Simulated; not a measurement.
# PrAs, revPBE: a self-consistent calculation at fixed positions

Program: an electronic-structure code (development build), plane waves with its own PAW datasets. The cell matches entry 9008698 of the Crystallography Open Database, at 1.002 times its volume per atom.

## Input

Lengths are in Å, energies in eV and positions fractional. Keys for the starting density, mixing and convergence are left out.

```yaml
crystal:
  lattice:
    - [0.0, 3.000411, 3.000411]
    - [3.000411, 0.0, 3.000411]
    - [3.000411, 3.000411, 0.0]
  atoms:
    - { symbol: Pr, position: [0.0, 0.0, 0.0] }
    - { symbol: As, position: [0.5, 0.5, 0.5] }
kpoints:
  mp_grid: { grid: [5, 5, 5], shift: [0.0, 0.0, 0.0] }
magnetization:
  spin_polarized: false
scf:
  occupations: { method: fermi_dirac }
  lower_state_search: "off"
hamiltonian:
  pseudopotentials: { kind: paw }
  xc: revpbe
basis:
  ecutwfc: 420
```

## Result

- Free energy: -11804.3554 eV per cell, -5902.1777 eV per atom (its zero depends on the PAW datasets)
- Energy extrapolated to zero smearing: -11804.1265 eV per cell
- Valence electrons: 28
- k-points at the start of the run: 10
- Spin: not polarised

Electrons near each atom are the smooth valence density's integral over a sphere (radii in Å: Pr 1.40, As 1.40). The spheres may overlap, only waves up to 11 Å⁻¹ are summed, and the values aren't ionic charges.

| Atom | Electrons |
|---|---|
| Pr 1 | 10.38 |
| As 2 | 14.19 |

Long-wave Fourier components of the smooth valence density, as its integral over the cell times exp(-iG·r), in electrons:

| h k l | d, Å | Re | Im |
|---|---|---|---|
| 1 1 1 | 3.465 | -4.36 | 0.00 |
| 0 0 1 | 3.465 | -4.36 | 0.00 |
| 0 1 0 | 3.465 | -4.36 | 0.00 |
| 1 0 0 | 3.465 | -4.36 | 0.00 |
| 0 1 1 | 3.000 | 15.6 | 0.00 |
| 1 0 1 | 3.000 | 15.6 | 0.00 |
| 1 1 0 | 3.000 | 15.6 | 0.00 |
| 0 1 -1 | 2.122 | 10.4 | 0.00 |
| 1 0 -1 | 2.122 | 10.4 | 0.00 |
| 1 1 2 | 2.122 | 10.4 | 0.00 |
| 1 2 1 | 2.122 | 10.4 | 0.00 |
| 1 -1 0 | 2.122 | 10.4 | 0.00 |
| 2 1 1 | 2.122 | 10.4 | 0.00 |
| 0 1 2 | 1.809 | -4.63 | 0.00 |

This state isn't known to be the ground state.
